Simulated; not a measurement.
# Sn4Al2Co4, PBE: a self-consistent calculation at fixed positions

Program: an electronic-structure code (development build), plane waves with its own PAW datasets. The cell is a crystal's, with a point defect. It was generated, and needn't be a real material.

## Input

Lengths are in Å, energies in eV and positions fractional. Keys for the starting density, mixing and convergence are left out.

```yaml
crystal:
  lattice:
    - [4.103331, 4.9e-05, -6.2e-05]
    - [4.9e-05, 4.102987, -0.000207]
    - [-0.000146, -0.000486, 9.659345]
  atoms:
    - { symbol: Sn, position: [0.98713, 0.505856, 0.887601] }
    - { symbol: Al, position: [0.501924, 0.998303, 0.123532] }
    - { symbol: Co, position: [0.988637, 0.509716, 0.628514] }
    - { symbol: Co, position: [0.514164, 0.004252, 0.364613] }
    - { symbol: Sn, position: [0.998503, 0.478917, 0.238607] }
    - { symbol: Al, position: [0.494223, 0.004942, 0.755543] }
    - { symbol: Sn, position: [0.993408, 0.994391, 0.497784] }
    - { symbol: Sn, position: [0.506302, 0.503012, 0.498553] }
    - { symbol: Co, position: [0.003634, 0.998305, 0.996382] }
    - { symbol: Co, position: [0.499576, 0.509672, 0.000323] }
kpoints:
  mp_grid: { grid: [5, 5, 2], shift: [0.0, 0.0, 0.5] }
magnetization:
  spin_polarized: false
scf:
  occupations: { method: fermi_dirac }
  lower_state_search: "off"
hamiltonian:
  pseudopotentials: { kind: paw }
  xc: pbe
basis:
  ecutwfc: 420
```

## Result

- Free energy: -45671.9294 eV per cell, -4567.1929 eV per atom (its zero depends on the PAW datasets)
- Energy extrapolated to zero smearing: -45671.8148 eV per cell
- Valence electrons: 130
- k-points at the start of the run: 25
- Spin: not polarised

Electrons near each atom are the smooth valence density's integral over a sphere (radii in Å: Sn 1.40, Al 1.40, Co 1.39). The spheres may overlap, only waves up to 11 Å⁻¹ are summed, and the values aren't ionic charges.

| Atom | Electrons |
|---|---|
| Sn 1 | 12.85 |
| Al 2 | 2.46 |
| Co 3 | 17.17 |
| Co 4 | 17.18 |
| Sn 5 | 12.22 |
| Al 6 | 1.79 |
| Sn 7 | 12.73 |
| Sn 8 | 12.72 |
| Co 9 | 17.03 |
| Co 10 | 17.02 |

Long-wave Fourier components of the smooth valence density, as its integral over the cell times exp(-iG·r), in electrons:

| h k l | d, Å | Re | Im |
|---|---|---|---|
| 0 0 1 | 9.659 | -2.70 | -4.26 |
| 0 0 2 | 4.830 | 38.9 | 8.82 |
| 1 0 0 | 4.103 | 17.8 | 3.67 |
| 0 1 0 | 4.103 | -17.7 | 1.10 |
| 1 0 -1 | 3.777 | 6.90 | -19.4 |
| 1 0 1 | 3.777 | 6.61 | 15.3 |
| 0 1 -1 | 3.777 | -4.41 | 17.2 |
| 0 1 1 | 3.776 | -9.13 | -16.5 |
| 0 0 3 | 3.220 | 22.8 | 16.3 |
| 1 0 -2 | 3.127 | -4.54 | 17.5 |
| 0 1 -2 | 3.127 | 4.64 | -16.1 |
| 1 0 2 | 3.127 | -6.29 | -17.0 |
| 0 1 2 | 3.127 | 5.99 | 21.3 |
| 1 1 0 | 2.901 | -0.67 | -0.88 |

This state isn't known to be the ground state.
